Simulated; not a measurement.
# CaSi2, r2SCAN: a self-consistent calculation at fixed positions

Program: an electronic-structure code (development build), plane waves with its own PAW datasets. The cell is strained, with displaced atoms. It was generated, and needn't be a real material.

## Input

Lengths are in Å, energies in eV and positions fractional. Keys for the starting density, mixing and convergence are left out.

```yaml
crystal:
  lattice:
    - [3.861634, 0.047412, -0.018247]
    - [-1.889757, 3.39835, -0.039837]
    - [-0.024646, -0.076359, 5.382505]
  atoms:
    - { symbol: Ca, position: [0.98415, 0.984797, 0.991119] }
    - { symbol: Si, position: [0.37754, 0.708524, 0.414454] }
    - { symbol: Si, position: [0.624017, 0.30985, 0.530813] }
kpoints:
  mp_grid: { grid: [5, 5, 4], shift: [0.0, 0.0, 0.5] }
magnetization:
  spin_polarized: false
scf:
  occupations: { method: fermi_dirac, width: 0.0418 }
  lower_state_search: "off"
hamiltonian:
  pseudopotentials: { kind: paw }
  xc: r2scan
basis:
  ecutwfc: 500
```

## Result

- Free energy: -3100.1540 eV per cell, -1033.3847 eV per atom (its zero depends on the PAW datasets)
- Energy extrapolated to zero smearing: -3100.1505 eV per cell
- Valence electrons: 18
- k-points at the start of the run: 50
- Spin: not polarised

Electrons near each atom are the smooth valence density's integral over a sphere (radii in Å: Ca 1.40, Si 1.40). The spheres may overlap, only waves up to 11 Å⁻¹ are summed, and the values aren't ionic charges.

| Atom | Electrons |
|---|---|
| Ca 1 | 8.35 |
| Si 2 | 3.57 |
| Si 3 | 3.54 |

Long-wave Fourier components of the smooth valence density, as the integral over the cell of the density times exp(-iG·r), in electrons:

| h k l | d, Å | Re | Im |
|---|---|---|---|
| 0 0 1 | 5.381 | 2.88 | -0.44 |
| 0 1 0 | 3.420 | 5.11 | 0.66 |
| 1 0 0 | 3.397 | 3.91 | 0.62 |
| 1 -1 0 | 3.328 | 4.70 | -0.04 |
| 0 1 -1 | 2.924 | 5.24 | 0.27 |
| 1 0 -1 | 2.901 | 7.24 | -0.09 |
| 0 1 1 | 2.850 | 6.45 | 0.93 |
| 1 0 1 | 2.845 | 5.95 | 0.95 |
| 1 -1 1 | 2.838 | 6.67 | 0.63 |
| 1 -1 -1 | 2.823 | 5.37 | -0.28 |
| 0 0 2 | 2.690 | 5.95 | 0.89 |
| 0 1 -2 | 2.144 | 4.06 | -0.11 |
| 1 0 -2 | 2.132 | 3.76 | 0.03 |
| 1 -1 2 | 2.099 | 3.79 | 0.41 |

This state isn't known to be the ground state.
